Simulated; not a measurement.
# SeTi, a composed functional: a self-consistent calculation at fixed positions

Program: an electronic-structure code (development build), plane waves with its own PAW datasets. The cell is a crystal's, with a point defect. It was generated, and needn't be a real material.

## Input

Lengths are in Å, energies in eV and positions fractional. Keys for the starting density, mixing and convergence are left out.

```yaml
crystal:
  lattice:
    - [0.138038, 2.469489, 2.587529]
    - [2.699106, 0.007181, 2.718386]
    - [2.737532, 2.638772, -0.031245]
  atoms:
    - { symbol: Se, position: [0.458381, 0.459677, 0.561778] }
    - { symbol: Ti, position: [0.946377, 0.053167, 0.949622], spin: 1.0 }
kpoints:
  mp_grid: { grid: [6, 6, 6], shift: [0, 0, 0] }
magnetization:
  spin_polarized: true
scf:
  occupations: { method: fermi_dirac, width: 0.0565 }
hamiltonian:
  pseudopotentials: { kind: paw }
  xc:
    exchange: pbe
    correlation: pbe
    exx: { coeff: 0.221, omega: 0.218 }
basis:
  ecutwfc: 420
```

## Result

- Free energy: -7970.7240 eV per cell, -3985.3620 eV per atom (its zero depends on the PAW datasets)
- Energy extrapolated to zero smearing: -7970.7212 eV per cell
- Valence electrons: 28
- k-points at the start of the run: 112
- Spin: collinear
- Total spin moment of the cell: about 1.9 μB

Electrons near each atom are the smooth valence density's integral over a sphere (radii in Å: Se 1.40, Ti 1.40). The spheres may overlap, only waves up to 11 Å⁻¹ are summed, and the values aren't ionic charges. The spin moments are the program's own, from other spheres that don't overlap.

| Atom | Electrons | Spin moment, μB |
|---|---|---|
| Se 1 | 15.50 | 0.00 |
| Ti 2 | 11.12 | 1.28 |

Long-wave Fourier components of the smooth valence density, as its integral over the cell times exp(-iG·r), in electrons:

| h k l | d, Å | Re | Im |
|---|---|---|---|
| 0 0 1 | 3.120 | -3.17 | 6.71 |
| 1 1 1 | 3.066 | -3.94 | 0.97 |
| 0 1 0 | 3.053 | -3.69 | -5.29 |
| 1 0 0 | 2.857 | -3.55 | -0.40 |
| 1 1 0 | 2.663 | 15.4 | 4.94 |
| 0 1 1 | 2.643 | 16.6 | -1.45 |
| 1 0 1 | 2.542 | 14.6 | 2.62 |
| 1 2 1 | 1.915 | 11.5 | 2.69 |
| 0 1 -1 | 1.901 | 9.59 | 1.60 |
| 1 1 2 | 1.899 | 10.8 | 0.83 |
| 1 0 -1 | 1.839 | 10.1 | 4.41 |
| 2 1 1 | 1.783 | 9.55 | 5.05 |
| 1 -1 0 | 1.772 | 10.0 | 2.58 |
| 1 2 0 | 1.635 | -1.01 | -5.49 |

This state isn't known to be the ground state.
